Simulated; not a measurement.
# ScGa, PBE: a self-consistent calculation at fixed positions

Program: an electronic-structure code (development build), plane waves with its own PAW datasets. The cell is a known structure type with other elements put in, then strained and with its atoms displaced. It was generated, and needn't be a real material.

## Input

Lengths are in Å, energies in eV and positions fractional. Keys for the starting density, mixing and convergence are left out.

```yaml
crystal:
  lattice:
    - [-0.004507, 2.730739, 2.731883]
    - [2.765294, -0.034877, 2.762253]
    - [2.747036, 2.742851, -0.016619]
  atoms:
    - { symbol: Sc, position: [0.97031, 0.008637, 0.914027] }
    - { symbol: Ga, position: [0.551668, 0.466659, 0.527847] }
kpoints:
  mp_grid: { grid: [6, 6, 6], shift: [0.5, 0.0, 0.0] }
magnetization:
  spin_polarized: false
scf:
  occupations: { method: fermi_dirac, width: 0.0906 }
  lower_state_search: "off"
hamiltonian:
  pseudopotentials: { kind: paw }
  xc: pbe
basis:
  ecutwfc: 420
```

## Result

- Free energy: -5918.2161 eV per cell, -2959.1081 eV per atom (its zero depends on the PAW datasets)
- Energy extrapolated to zero smearing: -5918.1848 eV per cell
- Valence electrons: 24
- k-points at the start of the run: 108
- Spin: not polarised

Electrons near each atom are the smooth valence density's integral over a sphere (radii in Å: Sc 1.40, Ga 1.40). The spheres may overlap, only waves up to 11 Å⁻¹ are summed, and the values aren't ionic charges.

| Atom | Electrons |
|---|---|
| Sc 1 | 9.70 |
| Ga 2 | 12.25 |

Long-wave Fourier components of the smooth valence density, as its integral over the cell times exp(-iG·r), in electrons:

| h k l | d, Å | Re | Im |
|---|---|---|---|
| 0 1 0 | 3.215 | -2.54 | -2.34 |
| 0 0 1 | 3.186 | -3.56 | 5.08 |
| 1 0 0 | 3.168 | -2.38 | 4.24 |
| 1 1 1 | 3.161 | -3.80 | 6.83 |
| 0 1 1 | 2.758 | 13.8 | 3.00 |
| 1 1 0 | 2.755 | 14.3 | -0.23 |
| 1 0 1 | 2.754 | 11.9 | -0.37 |
| 0 1 -1 | 1.964 | 9.62 | 0.32 |
| 1 -1 0 | 1.957 | 9.68 | -2.51 |
| 1 2 1 | 1.954 | 10.0 | 1.80 |
| 1 0 -1 | 1.944 | 10.4 | -2.39 |
| 1 1 2 | 1.941 | 7.41 | 0.67 |
| 2 1 1 | 1.931 | 8.05 | -0.91 |
| 1 -1 1 | 1.673 | -2.28 | 5.98 |

This state isn't known to be the ground state.
